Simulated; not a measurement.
# V2O8Mo, PBE: a self-consistent calculation at fixed positions

Program: an electronic-structure code (development build), plane waves with its own PAW datasets. The cell is strained, with displaced atoms. It was generated, and needn't be a real material.

## Input

Lengths are in Å, energies in eV and positions fractional. Keys for the starting density, mixing and convergence are left out.

```yaml
crystal:
  lattice:
    - [-0.019054, 3.637421, -0.027472]
    - [9.588485, -1.869768, -0.01284]
    - [0.011315, 0.031342, -4.18104]
  atoms:
    - { symbol: V, position: [0.185833, 0.388219, 0.041167] }
    - { symbol: V, position: [0.807049, 0.62834, 0.038006] }
    - { symbol: O, position: [0.228231, 0.372988, 0.504516] }
    - { symbol: O, position: [0.824134, 0.61831, 0.502032] }
    - { symbol: O, position: [0.114094, 0.196877, 0.911349] }
    - { symbol: O, position: [0.894278, 0.80372, 0.91624] }
    - { symbol: Mo, position: [0.98819, 0.999458, 0.010429] }
    - { symbol: O, position: [0.724096, 0.401808, 0.87109] }
    - { symbol: O, position: [0.288683, 0.606071, 0.858471] }
    - { symbol: O, position: [0.997677, 0.995201, 0.439006] }
    - { symbol: O, position: [0.500359, 0.005768, 0.041859] }
kpoints:
  mp_grid: { grid: [5, 2, 4], shift: [0.0, 0.0, 0.5] }
magnetization:
  spin_polarized: false
scf:
  occupations: { method: fermi_dirac }
  lower_state_search: "off"
hamiltonian:
  pseudopotentials: { kind: paw }
  xc: pbe
basis:
  ecutwfc: 420
```

## Result

- Free energy: -15317.9292 eV per cell, -1392.5390 eV per atom (its zero depends on the PAW datasets)
- Energy extrapolated to zero smearing: -15317.8992 eV per cell
- Valence electrons: 88
- k-points at the start of the run: 20
- Spin: not polarised

Electrons near each atom are the smooth valence density's integral over a sphere (radii in Å: V 1.40, O 0.95, Mo 1.40). The spheres may overlap, only waves up to 11 Å⁻¹ are summed, and the values aren't ionic charges.

| Atom | Electrons |
|---|---|
| V 1 | 12.71 |
| V 2 | 12.98 |
| O 3 | 5.42 |
| O 4 | 5.44 |
| O 5 | 5.63 |
| O 6 | 5.73 |
| Mo 7 | 13.94 |
| O 8 | 5.58 |
| O 9 | 5.57 |
| O 10 | 5.65 |
| O 11 | 5.86 |

Long-wave Fourier components of the smooth valence density, as its integral over the cell times exp(-iG·r), in electrons:

| h k l | d, Å | Re | Im |
|---|---|---|---|
| 0 1 0 | 9.578 | -7.06 | 0.90 |
| 0 2 0 | 4.789 | 17.3 | -0.26 |
| 0 0 1 | 4.181 | 34.0 | 4.43 |
| 0 1 1 | 3.840 | 0.77 | -4.24 |
| 0 1 -1 | 3.824 | 0.88 | 5.54 |
| 1 -1 0 | 3.580 | 23.7 | -0.12 |
| 1 0 0 | 3.566 | 23.7 | 0.32 |
| 0 3 0 | 3.193 | 29.2 | -1.38 |
| 1 -2 0 | 3.175 | -9.53 | 0.07 |
| 0 2 1 | 3.158 | 4.80 | -6.00 |
| 1 1 0 | 3.146 | -11.8 | 2.19 |
| 0 2 -1 | 3.141 | 3.80 | 5.07 |
| 1 -1 1 | 2.738 | 4.25 | -0.18 |
| 1 0 1 | 2.735 | 6.67 | 0.86 |

This state isn't known to be the ground state.
